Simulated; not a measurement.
# Sr2Ag2As2, PBE: a self-consistent calculation at fixed positions

Program: an electronic-structure code (development build), plane waves with its own PAW datasets. The cell is a slab in vacuum. It was generated, and needn't be a real material.

## Input

Lengths are in Å, energies in eV and positions fractional. Keys for the starting density, mixing and convergence are left out.

```yaml
crystal:
  lattice:
    - [4.334538, 0.0, 0.0]
    - [-0.534409, 8.049463, 0.0]
    - [0.0, 0.0, 14.204547]
  atoms:
    - { symbol: Sr, position: [0.950711, 0.991187, 0.038116] }
    - { symbol: Sr, position: [0.963716, 0.486422, 0.038052] }
    - { symbol: Ag, position: [0.427031, 0.778155, 0.12847] }
    - { symbol: Ag, position: [0.927453, 0.258742, 0.222292] }
    - { symbol: As, position: [0.438676, 0.264341, 0.136599] }
    - { symbol: As, position: [0.977088, 0.750372, 0.219763] }
kpoints:
  mp_grid: { grid: [4, 3, 1], shift: [0.0, 0.5, 0.0] }
magnetization:
  spin_polarized: false
scf:
  occupations: { method: fermi_dirac }
  lower_state_search: "off"
hamiltonian:
  pseudopotentials: { kind: paw }
  xc: pbe
basis:
  ecutwfc: 420
```

## Result

- Free energy: -31981.0687 eV per cell, -5330.1781 eV per atom (its zero depends on the PAW datasets)
- Energy extrapolated to zero smearing: -31980.9607 eV per cell
- Valence electrons: 88
- k-points at the start of the run: 7
- Spin: not polarised

Electrons near each atom are the smooth valence density's integral over a sphere (radii in Å: Sr 1.40, Ag 1.40, As 1.40). The spheres may overlap, only waves up to 11 Å⁻¹ are summed, and the values aren't ionic charges.

| Atom | Electrons |
|---|---|
| Sr 1 | 8.03 |
| Sr 2 | 8.02 |
| Ag 3 | 18.18 |
| Ag 4 | 18.05 |
| As 5 | 14.10 |
| As 6 | 13.93 |

Long-wave Fourier components of the smooth valence density, as its integral over the cell times exp(-iG·r), in electrons:

| h k l | d, Å | Re | Im |
|---|---|---|---|
| 0 0 1 | 14.204 | 46.9 | -62.1 |
| 0 1 0 | 8.050 | 0.94 | -0.38 |
| 0 0 2 | 7.102 | -17.4 | -50.4 |
| 0 1 1 | 7.003 | -0.49 | 1.83 |
| 0 1 -1 | 7.003 | 2.82 | 2.57 |
| 0 1 2 | 5.326 | 3.22 | 2.90 |
| 0 1 -2 | 5.326 | -1.47 | 5.78 |
| 0 0 3 | 4.735 | -27.0 | -2.43 |
| 1 0 0 | 4.325 | 12.9 | 0.41 |
| 1 0 1 | 4.138 | 0.21 | -12.6 |
| 1 0 -1 | 4.138 | -1.32 | 6.69 |
| 0 1 3 | 4.081 | 5.59 | -1.98 |
| 0 1 -3 | 4.081 | -6.94 | 1.75 |
| 0 2 0 | 4.025 | -40.2 | 10.7 |

This state isn't known to be the ground state.
